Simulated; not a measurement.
# Zn13Fe, PBE: a self-consistent calculation at fixed positions

Program: an electronic-structure code (development build), plane waves with its own PAW datasets. The cell is a known structure type with other elements put in, at an estimated volume. It was generated, and needn't be a real material.

## Input

Lengths are in Å, energies in eV and positions fractional. Keys for the starting density, mixing and convergence are left out.

```yaml
crystal:
  lattice:
    - [3.678766, 3.78261, 4.014326]
    - [3.678766, -3.78261, 4.014326]
    - [3.000918, 0.0, -4.014326]
  atoms:
    - { symbol: Zn, position: [0.3755, 0.7805, 0.322] }
    - { symbol: Zn, position: [0.2195, 0.6245, 0.678] }
    - { symbol: Zn, position: [0.6245, 0.2195, 0.678] }
    - { symbol: Zn, position: [0.7805, 0.3755, 0.322] }
    - { symbol: Fe, position: [0.0, 0.0, 0.5] }
    - { symbol: Zn, position: [0.353, 0.0, 0.8] }
    - { symbol: Zn, position: [0.0, 0.647, 0.2] }
    - { symbol: Zn, position: [0.647, 0.0, 0.2] }
    - { symbol: Zn, position: [0.0, 0.353, 0.8] }
    - { symbol: Zn, position: [0.219, 0.219, 0.361] }
    - { symbol: Zn, position: [0.781, 0.781, 0.639] }
    - { symbol: Zn, position: [0.611, 0.611, 0.93] }
    - { symbol: Zn, position: [0.389, 0.389, 0.07] }
    - { symbol: Zn, position: [0.0, 0.0, 0.0] }
kpoints:
  mp_grid: { grid: [3, 3, 4], shift: [0.0, 0.0, 0.0] }
magnetization:
  spin_polarized: false
scf:
  occupations: { method: fermi_dirac }
  lower_state_search: "off"
hamiltonian:
  pseudopotentials: { kind: paw }
  xc: pbe
basis:
  ecutwfc: 420
```

## Result

- Free energy: -47628.3237 eV per cell, -3402.0231 eV per atom (its zero depends on the PAW datasets)
- Energy extrapolated to zero smearing: -47628.2476 eV per cell
- Valence electrons: 172
- k-points at the start of the run: 14
- Spin: not polarised

Electrons near each atom are the smooth valence density's integral over a sphere (radii in Å: Zn 1.40, Fe 1.40). The spheres may overlap, only waves up to 11 Å⁻¹ are summed, and the values aren't ionic charges.

| Atom | Electrons |
|---|---|
| Zn 1 | 11.34 |
| Zn 2 | 11.34 |
| Zn 3 | 11.34 |
| Zn 4 | 11.34 |
| Fe 5 | 15.95 |
| Zn 6 | 11.43 |
| Zn 7 | 11.43 |
| Zn 8 | 11.43 |
| Zn 9 | 11.43 |
| Zn 10 | 11.35 |
| Zn 11 | 11.35 |
| Zn 12 | 11.46 |
| Zn 13 | 11.46 |
| Zn 14 | 11.50 |

Long-wave Fourier components of the smooth valence density, as its integral over the cell times exp(-iG·r), in electrons:

| h k l | d, Å | Re | Im |
|---|---|---|---|
| 0 1 0 | 6.177 | 10.5 | 0.00 |
| 1 0 0 | 6.177 | 10.5 | 0.00 |
| 1 1 0 | 5.350 | 7.14 | 0.00 |
| 0 0 1 | 4.925 | -3.61 | 0.00 |
| 0 1 -1 | 4.069 | -12.3 | 0.00 |
| 1 0 -1 | 4.069 | -12.3 | 0.00 |
| 1 1 -1 | 4.014 | -8.56 | 0.00 |
| 1 -1 0 | 3.783 | 6.16 | 0.00 |
| 1 0 1 | 3.664 | -12.5 | 0.00 |
| 0 1 1 | 3.664 | -12.5 | 0.00 |
| 1 1 1 | 3.328 | -2.49 | 0.00 |
| 1 2 0 | 3.226 | 3.45 | 0.00 |
| 2 1 0 | 3.226 | 3.45 | 0.00 |
| 0 2 0 | 3.089 | 4.11 | 0.00 |

This state isn't known to be the ground state.
